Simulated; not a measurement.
# Ba3P3Na3, RPBE: a self-consistent calculation at fixed positions

Program: an electronic-structure code (development build), plane waves with its own PAW datasets. The cell is strained, with displaced atoms. It was generated, and needn't be a real material.

## Input

Lengths are in Å, energies in eV and positions fractional. Keys for the starting density, mixing and convergence are left out.

```yaml
crystal:
  lattice:
    - [4.078922, 7.022241, 0.004401]
    - [-4.043667, 7.001886, 0.032051]
    - [-0.016283, 0.012394, 4.746551]
  atoms:
    - { symbol: Ba, position: [0.57247, 0.437636, 0.501539] }
    - { symbol: Ba, position: [0.421747, 0.007304, 0.510349] }
    - { symbol: Ba, position: [0.98945, 0.586432, 0.501405] }
    - { symbol: P, position: [0.34267, 0.337382, 0.98087] }
    - { symbol: P, position: [0.676762, 0.660274, 0.995518] }
    - { symbol: Na, position: [0.240466, 0.768634, 0.992445] }
    - { symbol: Na, position: [0.768727, 0.007865, 0.979369] }
    - { symbol: Na, position: [0.999552, 0.240262, 0.961159] }
    - { symbol: P, position: [0.996951, 0.009658, 0.496328] }
kpoints:
  mp_grid: { grid: [3, 3, 4], shift: [0.5, 0.0, 0.0] }
magnetization:
  spin_polarized: false
scf:
  occupations: { method: methfessel_paxton, width: 0.0116 }
  lower_state_search: "off"
hamiltonian:
  pseudopotentials: { kind: paw }
  xc: rpbe
basis:
  ecutwfc: 420
```

## Result

- Free energy: -24628.6345 eV per cell, -2736.5149 eV per atom (its zero depends on the PAW datasets)
- Energy extrapolated to zero smearing: -24628.6345 eV per cell
- Valence electrons: 72
- k-points at the start of the run: 19
- Spin: not polarised

Electrons near each atom are the smooth valence density's integral over a sphere (radii in Å: Ba 1.40, P 1.39, Na 1.40). The spheres may overlap, only waves up to 11 Å⁻¹ are summed, and the values aren't ionic charges.

| Atom | Electrons |
|---|---|
| Ba 1 | 7.38 |
| Ba 2 | 7.37 |
| Ba 3 | 7.37 |
| P 4 | 4.32 |
| P 5 | 4.35 |
| Na 6 | 8.28 |
| Na 7 | 8.29 |
| Na 8 | 8.29 |
| P 9 | 4.29 |

Long-wave Fourier components of the smooth valence density, as the integral over the cell of the density times exp(-iG·r), in electrons:

| h k l | d, Å | Re | Im |
|---|---|---|---|
| 1 0 0 | 7.044 | 3.60 | 0.61 |
| 0 1 0 | 7.013 | 3.31 | -0.07 |
| 1 1 0 | 7.012 | 4.17 | -0.80 |
| 0 0 1 | 4.746 | 8.05 | 4.20 |
| 1 -1 0 | 4.061 | -2.29 | 3.55 |
| 2 1 0 | 4.060 | -3.50 | -4.46 |
| 1 2 0 | 4.043 | -2.19 | 4.70 |
| 0 1 1 | 3.946 | 8.11 | 0.57 |
| 1 0 -1 | 3.942 | 6.65 | -1.39 |
| 1 1 1 | 3.940 | 7.88 | 0.15 |
| 1 0 1 | 3.930 | 6.19 | 1.21 |
| 1 1 -1 | 3.921 | 6.47 | 0.01 |
| 0 1 -1 | 3.915 | 4.72 | -1.50 |
| 2 0 0 | 3.522 | 2.77 | 2.00 |

This state isn't known to be the ground state.
